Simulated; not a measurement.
# Ni2Pt4, r2SCAN: a self-consistent calculation at fixed positions

Program: an electronic-structure code (development build), plane waves with its own PAW datasets. The cell is a known structure type with other elements put in, at an estimated volume. It was generated, and needn't be a real material.

## Input

Lengths are in Å, energies in eV and positions fractional. Keys for the starting density, mixing and convergence are left out.

```yaml
crystal:
  lattice:
    - [0.0, 3.351018, 3.351018]
    - [3.351018, 0.0, 3.351018]
    - [3.351018, 3.351018, 0.0]
  atoms:
    - { symbol: Ni, position: [0.0, 0.0, 0.0] }
    - { symbol: Ni, position: [0.25, 0.25, 0.25] }
    - { symbol: Pt, position: [0.625, 0.625, 0.625] }
    - { symbol: Pt, position: [0.125, 0.625, 0.625] }
    - { symbol: Pt, position: [0.625, 0.625, 0.125] }
    - { symbol: Pt, position: [0.625, 0.125, 0.625] }
kpoints:
  mp_grid: { grid: [5, 5, 5], shift: [0.0, 0.0, 0.0] }
magnetization:
  spin_polarized: false
scf:
  occupations: { method: fermi_dirac, width: 0.0213 }
  lower_state_search: "off"
hamiltonian:
  pseudopotentials: { kind: paw }
  xc: r2scan
basis:
  ecutwfc: 500
```

## Result

- Free energy: -61830.8726 eV per cell, -10305.1454 eV per atom (its zero depends on the PAW datasets)
- Energy extrapolated to zero smearing: -61830.8654 eV per cell
- Valence electrons: 108
- k-points at the start of the run: 10
- Spin: not polarised

Electrons near each atom are the smooth valence density's integral over a sphere (radii in Å: Ni 1.38, Pt 1.40). The spheres may overlap, only waves up to 11 Å⁻¹ are summed, and the values aren't ionic charges.

| Atom | Electrons |
|---|---|
| Ni 1 | 17.59 |
| Ni 2 | 17.59 |
| Pt 3 | 18.13 |
| Pt 4 | 18.13 |
| Pt 5 | 18.13 |
| Pt 6 | 18.13 |

Long-wave Fourier components of the smooth valence density, as its integral over the cell times exp(-iG·r), in electrons:

| h k l | d, Å | Re | Im |
|---|---|---|---|
| 0 1 0 | 3.869 | -3.45 | 3.45 |
| 1 0 0 | 3.869 | -3.45 | 3.45 |
| 0 0 1 | 3.869 | -3.45 | 3.45 |
| 1 1 1 | 3.869 | -3.45 | -3.45 |
| 1 -1 0 | 2.369 | 23.8 | 0.00 |
| 0 1 -1 | 2.369 | 23.8 | 0.00 |
| 1 0 -1 | 2.369 | 23.8 | 0.00 |
| 1 2 1 | 2.369 | 23.8 | 0.00 |
| 2 1 1 | 2.369 | 23.8 | 0.00 |
| 1 1 2 | 2.369 | 23.8 | 0.00 |
| 1 2 0 | 2.021 | 19.9 | 19.9 |
| 1 -1 1 | 2.021 | 19.9 | -19.9 |
| 1 -1 -1 | 2.021 | 19.9 | 19.9 |
| 2 1 0 | 2.021 | 19.9 | 19.9 |

This state isn't known to be the ground state.
